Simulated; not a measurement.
# Na4Sn2Mg2, r2SCAN0: a self-consistent calculation at fixed positions

Program: an electronic-structure code (development build), plane waves with its own PAW datasets. The cell is a crystal's, with a point defect. It was generated, and needn't be a real material.

## Input

Lengths are in Å, energies in eV and positions fractional. Keys for the starting density, mixing and convergence are left out.

```yaml
crystal:
  lattice:
    - [5.068432, 0.032096, -0.027448]
    - [-2.50642, 4.482893, 0.019063]
    - [-0.054884, 0.012327, 10.231034]
  atoms:
    - { symbol: Na, position: [0.331246, 0.674606, 0.581443] }
    - { symbol: Sn, position: [0.664208, 0.323641, 0.093143] }
    - { symbol: Na, position: [0.345858, 0.676753, 0.921193] }
    - { symbol: Na, position: [0.646285, 0.31474, 0.421172] }
    - { symbol: Mg, position: [0.995156, 0.009843, 0.259448] }
    - { symbol: Mg, position: [0.985458, 0.975788, 0.73845] }
    - { symbol: Na, position: [0.333338, 0.683722, 0.239117] }
    - { symbol: Sn, position: [0.643554, 0.336108, 0.748761] }
kpoints:
  mp_grid: { grid: [3, 3, 1], shift: [0, 0, 0] }
magnetization:
  spin_polarized: false
scf:
  occupations: { method: methfessel_paxton, width: 0.0105 }
hamiltonian:
  pseudopotentials: { kind: paw }
  xc: r2scan0
basis:
  ecutwfc: 500
```

## Result

The hybrid ran on the mesh above. Its free energy and density were then corrected to a 4×4×2 mesh, by adding the change that an r2SCAN run showed between the two meshes.

- Free energy: -21883.0213 eV per cell, -2735.3777 eV per atom (its zero depends on the PAW datasets)
- Valence electrons: 84
- k-points at the start of the run: 5
- Spin: not polarised

Electrons near each atom are the smooth valence density's integral over a sphere (radii in Å: Na 1.40, Sn 1.40, Mg 1.40). The spheres may overlap, only waves up to 11 Å⁻¹ are summed, and the values aren't ionic charges.

| Atom | Electrons |
|---|---|
| Na 1 | 8.23 |
| Sn 2 | 12.10 |
| Na 3 | 8.21 |
| Na 4 | 8.25 |
| Mg 5 | 8.74 |
| Mg 6 | 8.78 |
| Na 7 | 8.35 |
| Sn 8 | 12.24 |

Long-wave Fourier components of the smooth valence density, as the integral over the cell of the density times exp(-iG·r), in electrons:

| h k l | d, Å | Re | Im |
|---|---|---|---|
| 0 0 1 | 10.231 | 2.80 | 1.51 |
| 0 0 2 | 5.115 | -19.1 | -5.66 |
| 0 1 0 | 4.499 | -6.87 | -4.59 |
| 1 0 0 | 4.439 | -12.1 | 5.24 |
| 1 -1 0 | 4.392 | -9.14 | -6.29 |
| 0 1 1 | 4.122 | -3.20 | -2.80 |
| 0 1 -1 | 4.114 | -1.63 | 0.70 |
| 1 0 -1 | 4.085 | -1.02 | 3.26 |
| 1 0 1 | 4.060 | -3.44 | 0.30 |
| 1 -1 -1 | 4.051 | -5.15 | -2.41 |
| 1 -1 1 | 4.021 | 0.51 | 1.14 |
| 0 0 3 | 3.410 | -0.17 | -4.24 |
| 0 1 2 | 3.382 | -14.5 | 2.60 |
| 0 1 -2 | 3.374 | -12.5 | -1.00 |

This state isn't known to be the ground state.
